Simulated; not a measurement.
# Sm3Cu3Ti3, a composed functional: a self-consistent calculation at fixed positions

Program: an electronic-structure code (development build), plane waves with its own PAW datasets. The cell is a known structure type with other elements put in, at an estimated volume. It was generated, and needn't be a real material.

## Input

Lengths are in Å, energies in eV and positions fractional. Keys for the starting density, mixing and convergence are left out.

```yaml
crystal:
  lattice:
    - [3.61868197, 6.26773754, 0.0]
    - [-3.61868197, 6.26773754, 0.0]
    - [0.0, 0.0, 3.98692261]
  atoms:
    - { symbol: Sm, position: [0.4124, 0.5876, 0.0] }
    - { symbol: Sm, position: [0.5876, 0.0, 0.0] }
    - { symbol: Sm, position: [0.0, 0.4124, 0.0] }
    - { symbol: Cu, position: [0.0, 0.0, 0.0] }
    - { symbol: Ti, position: [0.7571, 0.2429, 0.5] }
    - { symbol: Ti, position: [0.2429, 0.0, 0.5] }
    - { symbol: Ti, position: [0.0, 0.7571, 0.5] }
    - { symbol: Cu, position: [0.3333, 0.3334, 0.5] }
    - { symbol: Cu, position: [0.6667, 0.6666, 0.5] }
kpoints:
  mp_grid: { grid: [3, 3, 5], shift: [0.0, 0.0, 0.5] }
magnetization:
  spin_polarized: false
scf:
  occupations: { method: fermi_dirac, width: 0.0836 }
  lower_state_search: "off"
hamiltonian:
  pseudopotentials: { kind: paw }
  xc: { exchange: slater, correlation: lyp }
basis:
  ecutwfc: 420
```

## Result

- Free energy: -50753.4086 eV per cell, -5639.2676 eV per atom (its zero depends on the PAW datasets)
- Energy extrapolated to zero smearing: -50752.4591 eV per cell
- Valence electrons: 141
- k-points at the start of the run: 12
- Spin: not polarised

Electrons near each atom are the smooth valence density's integral over a sphere (radii in Å: Sm 1.40, Cu 1.40, Ti 1.40). The spheres may overlap, only waves up to 11 Å⁻¹ are summed, and the values aren't ionic charges.

| Atom | Electrons |
|---|---|
| Sm 1 | 13.75 |
| Sm 2 | 13.75 |
| Sm 3 | 13.75 |
| Cu 4 | 18.70 |
| Ti 5 | 10.79 |
| Ti 6 | 10.79 |
| Ti 7 | 10.79 |
| Cu 8 | 18.58 |
| Cu 9 | 18.58 |

Long-wave Fourier components of the smooth valence density, as its integral over the cell times exp(-iG·r), in electrons:

| h k l | d, Å | Re | Im |
|---|---|---|---|
| 0 1 0 | 6.268 | 1.91 | 0.00 |
| 1 0 0 | 6.268 | 1.93 | 0.00 |
| 1 1 0 | 6.268 | 1.93 | 0.00 |
| 0 0 1 | 3.987 | -9.93 | 0.00 |
| 1 2 0 | 3.619 | 26.8 | 3.96 |
| 1 -1 0 | 3.619 | 26.8 | 3.96 |
| 2 1 0 | 3.619 | 26.8 | -3.96 |
| 0 1 1 | 3.364 | 15.2 | 0.00 |
| 0 1 -1 | 3.364 | 15.2 | 0.00 |
| 1 0 1 | 3.364 | 15.2 | 0.00 |
| 1 0 -1 | 3.364 | 15.2 | 0.00 |
| 1 1 1 | 3.364 | 15.2 | 0.00 |
| 1 1 -1 | 3.364 | 15.2 | 0.00 |
| 0 2 0 | 3.134 | 9.77 | 0.00 |

This state isn't known to be the ground state.
